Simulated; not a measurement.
# Ru2F6, HSE06: a self-consistent calculation at fixed positions

Program: an electronic-structure code (development build), plane waves with its own PAW datasets. The cell matches entry 2310598 of the Crystallography Open Database, at 0.972 times its volume per atom.

## Input

Lengths are in Å, energies in eV and positions fractional. Keys for the starting density, mixing and convergence are left out.

```yaml
crystal:
  lattice:
    - [0.0, -2.769127, 4.066525]
    - [2.259148, -1.601336, -4.066525]
    - [3.097889, 1.601336, 4.066525]
  atoms:
    - { symbol: Ru, position: [0.0, 0.0, 0.0] }
    - { symbol: Ru, position: [0.5, 0.5, 0.5] }
    - { symbol: F, position: [0.4, 0.9, 0.75] }
    - { symbol: F, position: [0.1, 0.25, 0.75] }
    - { symbol: F, position: [0.75, 0.6, 0.75] }
    - { symbol: F, position: [0.6, 0.1, 0.25] }
    - { symbol: F, position: [0.9, 0.75, 0.25] }
    - { symbol: F, position: [0.25, 0.4, 0.25] }
kpoints:
  mp_grid: { grid: [3, 3, 2], shift: [0, 0, 0] }
magnetization:
  spin_polarized: false
scf:
  occupations: { method: cold, width: 0.069 }
hamiltonian:
  pseudopotentials: { kind: paw }
  xc: hse06
basis:
  ecutwfc: 420
```

## Result

The hybrid ran on the mesh above. Its free energy and density were then corrected to a 5×5×4 mesh, by adding the change that a PBE run showed between the two meshes.

- Free energy: -16605.6013 eV per cell, -2075.7002 eV per atom (its zero depends on the PAW datasets)
- Valence electrons: 74
- k-points at the start of the run: 8
- Spin: not polarised

Electrons near each atom are the smooth valence density's integral over a sphere (radii in Å: Ru 1.40, F 0.96). The spheres may overlap, only waves up to 11 Å⁻¹ are summed, and the values aren't ionic charges.

| Atom | Electrons |
|---|---|
| Ru 1 | 15.58 |
| Ru 2 | 15.58 |
| F 3 | 6.79 |
| F 4 | 6.80 |
| F 5 | 6.80 |
| F 6 | 6.79 |
| F 7 | 6.80 |
| F 8 | 6.80 |

Long-wave Fourier components of the smooth valence density, as its integral over the cell times exp(-iG·r), in electrons:

| h k l | d, Å | Re | Im |
|---|---|---|---|
| 1 0 0 | 4.066 | 0.03 | 0.00 |
| 0 1 0 | 4.066 | -0.03 | 0.00 |
| 1 0 1 | 3.612 | 23.7 | 0.00 |
| 0 1 -1 | 3.612 | 23.7 | 0.00 |
| 1 -1 0 | 3.612 | 23.8 | 0.00 |
| 1 0 -1 | 2.661 | 15.2 | 0.00 |
| 1 -1 2 | 2.661 | 15.3 | 0.00 |
| 0 1 1 | 2.661 | 15.2 | 0.00 |
| 1 1 0 | 2.460 | 1.17 | 0.00 |
| 2 -1 1 | 2.460 | 1.22 | 0.00 |
| 1 -2 1 | 2.460 | 1.22 | 0.00 |
| 0 0 2 | 2.271 | -12.8 | 0.00 |
| 1 1 -1 | 2.163 | -22.1 | 0.00 |
| 2 -1 0 | 2.163 | 22.1 | 0.00 |

This state isn't known to be the ground state.
